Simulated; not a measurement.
# Be2Ni, a composed functional: a self-consistent calculation at fixed positions

Program: an electronic-structure code (development build), plane waves with its own PAW datasets. The cell is a known structure type with other elements put in, at an estimated volume. It was generated, and needn't be a real material.

## Input

Lengths are in Å, energies in eV and positions fractional. Keys for the starting density, mixing and convergence are left out.

```yaml
crystal:
  lattice:
    - [0.0, 2.26611, 2.26611]
    - [2.26611, 0.0, 2.26611]
    - [2.26611, 2.26611, 0.0]
  atoms:
    - { symbol: Be, position: [0.25, 0.25, 0.25] }
    - { symbol: Be, position: [0.75, 0.75, 0.75] }
    - { symbol: Ni, position: [0.0, 0.0, 0.0] }
kpoints:
  mp_grid: { grid: [7, 7, 7], shift: [0.0, 0.0, 0.0] }
magnetization:
  spin_polarized: false
scf:
  occupations: { method: fermi_dirac, width: 0.1431 }
  lower_state_search: "off"
hamiltonian:
  pseudopotentials: { kind: paw }
  xc: { exchange: r2scan, correlation: pbe }
basis:
  ecutwfc: 500
```

## Result

- Free energy: -6029.1290 eV per cell, -2009.7097 eV per atom (its zero depends on the PAW datasets)
- Energy extrapolated to zero smearing: -6029.1068 eV per cell
- Valence electrons: 22
- k-points at the start of the run: 20
- Spin: not polarised

Electrons near each atom are the smooth valence density's integral over a sphere (radii in Å: Be 1.31, Ni 1.38). The spheres may overlap, only waves up to 11 Å⁻¹ are summed, and the values aren't ionic charges.

| Atom | Electrons |
|---|---|
| Be 1 | 3.43 |
| Be 2 | 3.43 |
| Ni 3 | 18.88 |

Long-wave Fourier components of the smooth valence density, as its integral over the cell times exp(-iG·r), in electrons:

| h k l | d, Å | Re | Im |
|---|---|---|---|
| 0 0 1 | 2.617 | 12.7 | 0.00 |
| 0 1 0 | 2.617 | 12.7 | 0.00 |
| 1 0 0 | 2.617 | 12.7 | 0.00 |
| 1 1 1 | 2.617 | 12.7 | 0.00 |
| 0 1 1 | 2.266 | 11.1 | 0.00 |
| 1 0 1 | 2.266 | 11.1 | 0.00 |
| 1 1 0 | 2.266 | 11.1 | 0.00 |
| 0 1 -1 | 1.602 | 8.29 | 0.00 |
| 1 0 -1 | 1.602 | 8.29 | 0.00 |
| 1 1 2 | 1.602 | 8.29 | 0.00 |
| 1 2 1 | 1.602 | 8.29 | 0.00 |
| 1 -1 0 | 1.602 | 8.29 | 0.00 |
| 2 1 1 | 1.602 | 8.29 | 0.00 |
| 1 1 -1 | 1.367 | 6.86 | 0.00 |

This state isn't known to be the ground state.
